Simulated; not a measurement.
# B16P15Si, r2SCAN: a self-consistent calculation at fixed positions

Program: an electronic-structure code (development build), plane waves with its own PAW datasets. The cell is a crystal's, with a point defect. It was generated, and needn't be a real material.

## Input

Lengths are in Å, energies in eV and positions fractional. Keys for the starting density, mixing and convergence are left out.

```yaml
crystal:
  lattice:
    - [-4.56575425, 4.56575425, 4.56575425]
    - [4.56575425, -4.56575425, 4.56575425]
    - [4.56575425, 4.56575425, -4.56575425]
  atoms:
    - { symbol: B, position: [0.0, 0.0, 0.0] }
    - { symbol: B, position: [0.0, 0.25, 0.75] }
    - { symbol: B, position: [0.0, 0.5, 0.5] }
    - { symbol: B, position: [0.0, 0.75, 0.25] }
    - { symbol: B, position: [0.25, 0.0, 0.75] }
    - { symbol: B, position: [0.25, 0.25, 0.5] }
    - { symbol: B, position: [0.25, 0.5, 0.25] }
    - { symbol: B, position: [0.25, 0.75, 0.0] }
    - { symbol: B, position: [0.5, 0.0, 0.5] }
    - { symbol: B, position: [0.5, 0.25, 0.25] }
    - { symbol: B, position: [0.5, 0.5, 0.0] }
    - { symbol: B, position: [0.5, 0.75, 0.75] }
    - { symbol: B, position: [0.75, 0.0, 0.25] }
    - { symbol: B, position: [0.75, 0.25, 0.0] }
    - { symbol: B, position: [0.75, 0.5, 0.75] }
    - { symbol: B, position: [0.75, 0.75, 0.5] }
    - { symbol: P, position: [0.25, 0.25, 0.25] }
    - { symbol: P, position: [0.25, 0.5, 0.0] }
    - { symbol: P, position: [0.25, 0.75, 0.75] }
    - { symbol: P, position: [0.25, 0.0, 0.5] }
    - { symbol: P, position: [0.5, 0.25, 0.0] }
    - { symbol: P, position: [0.5, 0.5, 0.75] }
    - { symbol: P, position: [0.5, 0.75, 0.5] }
    - { symbol: P, position: [0.5, 0.0, 0.25] }
    - { symbol: P, position: [0.75, 0.25, 0.75] }
    - { symbol: P, position: [0.75, 0.5, 0.5] }
    - { symbol: P, position: [0.75, 0.75, 0.25] }
    - { symbol: P, position: [0.75, 0.0, 0.0] }
    - { symbol: P, position: [0.0, 0.25, 0.5] }
    - { symbol: P, position: [0.0, 0.5, 0.25] }
    - { symbol: P, position: [0.0, 0.75, 0.0] }
    - { symbol: Si, position: [0.0, 0.0, 0.75], spin: 1.0 }
kpoints:
  mp_grid: { grid: [3, 3, 3], shift: [0.0, 0.0, 0.0] }
magnetization:
  spin_polarized: true
scf:
  occupations: { method: fermi_dirac, width: 0.0198 }
hamiltonian:
  pseudopotentials: { kind: paw }
  xc: r2scan
basis:
  ecutwfc: 500
```

## Result

- Free energy: -14545.0520 eV per cell, -454.5329 eV per atom (its zero depends on the PAW datasets)
- Energy extrapolated to zero smearing: -14545.0486 eV per cell
- Valence electrons: 127
- k-points at the start of the run: 4
- Spin: collinear, with every site's spin moment under 0.01 μB

Electrons near each atom are the smooth valence density's integral over a sphere (radii in Å: B 1.15, P 1.39, Si 1.40). The spheres may overlap, only waves up to 11 Å⁻¹ are summed, and the values aren't ionic charges.

| Atom | Electrons |
|---|---|
| B 1 | 3.27 |
| B 2 | 3.27 |
| B 3 | 3.25 |
| B 4 | 3.25 |
| B 5 | 3.27 |
| B 6 | 3.25 |
| B 7 | 3.25 |
| B 8 | 3.25 |
| B 9 | 3.25 |
| B 10 | 3.25 |
| B 11 | 3.25 |
| B 12 | 3.25 |
| B 13 | 3.25 |
| B 14 | 3.25 |
| B 15 | 3.25 |
| B 16 | 3.27 |
| P 17 | 5.16 |
| P 18 | 5.16 |
| P 19 | 5.16 |
| P 20 | 5.16 |
| P 21 | 5.16 |
| P 22 | 5.16 |
| P 23 | 5.16 |
| P 24 | 5.16 |
| P 25 | 5.16 |
| P 26 | 5.16 |
| P 27 | 5.16 |
| P 28 | 5.16 |
| P 29 | 5.16 |
| P 30 | 5.16 |
| P 31 | 5.16 |
| Si 32 | 4.12 |

Long-wave Fourier components of the smooth valence density, as its integral over the cell times exp(-iG·r), in electrons:

| h k l | d, Å | Re | Im |
|---|---|---|---|
| 0 0 1 | 6.457 | 0.00 | -0.84 |
| 0 1 0 | 6.457 | -0.84 | 0.00 |
| 0 1 -1 | 6.457 | 0.00 | 0.84 |
| 1 0 0 | 6.457 | -0.84 | 0.00 |
| 1 0 -1 | 6.457 | 0.00 | 0.84 |
| 1 -1 0 | 6.457 | -0.84 | 0.00 |
| 1 1 -1 | 4.566 | 0.00 | 0.80 |
| 1 -1 1 | 4.566 | 0.00 | -0.80 |
| 1 -1 -1 | 4.566 | 0.00 | 0.80 |
| 0 1 1 | 3.728 | 0.05 | -0.71 |
| 0 1 -2 | 3.728 | 0.71 | 0.05 |
| 0 2 -1 | 3.728 | 0.05 | 0.71 |
| 1 0 1 | 3.728 | 0.05 | -0.71 |
| 1 0 -2 | 3.728 | 0.71 | 0.05 |

This state isn't known to be the ground state.
